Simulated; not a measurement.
# Y2Ge2Ti2, a composed functional: a self-consistent calculation at fixed positions

Program: an electronic-structure code (development build), plane waves with its own PAW datasets. The cell matches entry 1521601 of the Crystallography Open Database, at 0.978 times its volume per atom.

## Input

Lengths are in Å, energies in eV and positions fractional. Keys for the starting density, mixing and convergence are left out.

```yaml
crystal:
  lattice:
    - [4.019374, 0.0, 0.0]
    - [0.0, 4.019374, 0.0]
    - [0.0, 0.0, 7.574173]
  atoms:
    - { symbol: "Y", position: [0.25, 0.25, 0.658] }
    - { symbol: "Y", position: [0.75, 0.75, 0.342] }
    - { symbol: Ge, position: [0.25, 0.25, 0.257] }
    - { symbol: Ge, position: [0.75, 0.75, 0.743] }
    - { symbol: Ti, position: [0.75, 0.25, 0.0] }
    - { symbol: Ti, position: [0.25, 0.75, 0.0] }
kpoints:
  mp_grid: { grid: [5, 5, 3], shift: [0.0, 0.0, 0.5] }
magnetization:
  spin_polarized: false
scf:
  occupations: { method: fermi_dirac }
  lower_state_search: "off"
hamiltonian:
  pseudopotentials: { kind: paw }
  xc: { exchange: { pbe: 0.34, slater: 0.66 }, correlation: pbesol }
basis:
  ecutwfc: 420
```

## Result

- Free energy: -20884.3283 eV per cell, -3480.7214 eV per atom (its zero depends on the PAW datasets)
- Energy extrapolated to zero smearing: -20884.2274 eV per cell
- Valence electrons: 74
- k-points at the start of the run: 12
- Spin: not polarised

Electrons near each atom are the smooth valence density's integral over a sphere (radii in Å: Y 1.40, Ge 1.40, Ti 1.40). The spheres may overlap, only waves up to 11 Å⁻¹ are summed, and the values aren't ionic charges.

| Atom | Electrons |
|---|---|
| Y 1 | 8.92 |
| Y 2 | 8.92 |
| Ge 3 | 13.15 |
| Ge 4 | 13.15 |
| Ti 5 | 10.89 |
| Ti 6 | 10.89 |

Long-wave Fourier components of the smooth valence density, as its integral over the cell times exp(-iG·r), in electrons:

| h k l | d, Å | Re | Im |
|---|---|---|---|
| 0 0 1 | 7.574 | 10.3 | 0.00 |
| 0 0 2 | 3.787 | -10.1 | 0.00 |
| 0 1 1 | 3.550 | -10.7 | 0.00 |
| 0 1 -1 | 3.550 | 10.7 | 0.00 |
| 1 0 1 | 3.550 | -10.7 | 0.00 |
| 1 0 -1 | 3.550 | 10.7 | 0.00 |
| 1 1 0 | 2.842 | -14.8 | 0.00 |
| 1 -1 0 | 2.842 | 14.8 | 0.00 |
| 0 1 2 | 2.756 | -6.89 | 0.00 |
| 0 1 -2 | 2.756 | 6.89 | 0.00 |
| 1 0 2 | 2.756 | -6.89 | 0.00 |
| 1 0 -2 | 2.756 | 6.89 | 0.00 |
| 1 1 1 | 2.661 | 18.8 | 0.00 |
| 1 1 -1 | 2.661 | 18.8 | 0.00 |

This state isn't known to be the ground state.
